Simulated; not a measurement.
# Cs2CuKF6, PBE: a self-consistent calculation at fixed positions

Program: an electronic-structure code (development build), plane waves with its own PAW datasets. The cell is a known structure type with other elements put in, at an estimated volume. It was generated, and needn't be a real material.

## Input

Lengths are in Å, energies in eV and positions fractional. Keys for the starting density, mixing and convergence are left out.

```yaml
crystal:
  lattice:
    - [0.0, 4.580724, 4.580724]
    - [4.580724, 0.0, 4.580724]
    - [4.580724, 4.580724, 0.0]
  atoms:
    - { symbol: Cs, position: [0.25, 0.25, 0.25] }
    - { symbol: Cs, position: [0.75, 0.75, 0.75] }
    - { symbol: Cu, position: [0.0, 0.0, 0.0] }
    - { symbol: K, position: [0.5, 0.5, 0.5] }
    - { symbol: F, position: [0.784, 0.216, 0.216] }
    - { symbol: F, position: [0.216, 0.784, 0.216] }
    - { symbol: F, position: [0.216, 0.784, 0.784] }
    - { symbol: F, position: [0.784, 0.216, 0.784] }
    - { symbol: F, position: [0.216, 0.216, 0.784] }
    - { symbol: F, position: [0.784, 0.784, 0.216] }
kpoints:
  mp_grid: { grid: [4, 4, 4], shift: [0.0, 0.0, 0.0] }
magnetization:
  spin_polarized: true
  magnetic_field: -35.75
scf:
  occupations: { method: fermi_dirac, width: 0.0334 }
hamiltonian:
  pseudopotentials: { kind: paw }
  xc: pbe
basis:
  ecutwfc: 420
```

## Result

- Free energy: -24361.1310 eV per cell, -2436.1131 eV per atom (its zero depends on the PAW datasets)
- Energy extrapolated to zero smearing: -24361.1310 eV per cell
- Valence electrons: 88
- k-points at the start of the run: 8
- Spin: collinear
- Total spin moment of the cell: about -2.0 μB

Electrons near each atom are the smooth valence density's integral over a sphere (radii in Å: Cs 1.40, Cu 1.40, K 1.40, F 0.96). The spheres may overlap, only waves up to 11 Å⁻¹ are summed, and the values aren't ionic charges. The spin moments are the program's own, from other spheres that don't overlap.

| Atom | Electrons | Spin moment, μB |
|---|---|---|
| Cs 1 | 6.70 | 0.00 |
| Cs 2 | 6.70 | 0.00 |
| Cu 3 | 18.83 | -1.09 |
| K 4 | 7.85 | -0.01 |
| F 5 | 6.66 | -0.14 |
| F 6 | 6.66 | -0.14 |
| F 7 | 6.66 | -0.14 |
| F 8 | 6.66 | -0.14 |
| F 9 | 6.66 | -0.14 |
| F 10 | 6.66 | -0.14 |

Long-wave Fourier components of the smooth valence density, as its integral over the cell times exp(-iG·r), in electrons:

| h k l | d, Å | Re | Im |
|---|---|---|---|
| 0 0 1 | 5.289 | 18.2 | 0.00 |
| 0 1 0 | 5.289 | 18.2 | 0.00 |
| 1 0 0 | 5.289 | 18.2 | 0.00 |
| 1 1 1 | 5.289 | 18.2 | 0.00 |
| 0 1 1 | 4.581 | 26.2 | 0.00 |
| 1 0 1 | 4.581 | 26.2 | 0.00 |
| 1 1 0 | 4.581 | 26.2 | 0.00 |
| 0 1 -1 | 3.239 | 17.6 | 0.00 |
| 1 0 -1 | 3.239 | 17.6 | 0.00 |
| 1 1 2 | 3.239 | 17.6 | 0.00 |
| 1 -1 0 | 3.239 | 17.6 | 0.00 |
| 1 2 1 | 3.239 | 17.6 | 0.00 |
| 2 1 1 | 3.239 | 17.6 | 0.00 |
| 0 1 2 | 2.762 | 7.17 | 0.00 |

This state isn't known to be the ground state.
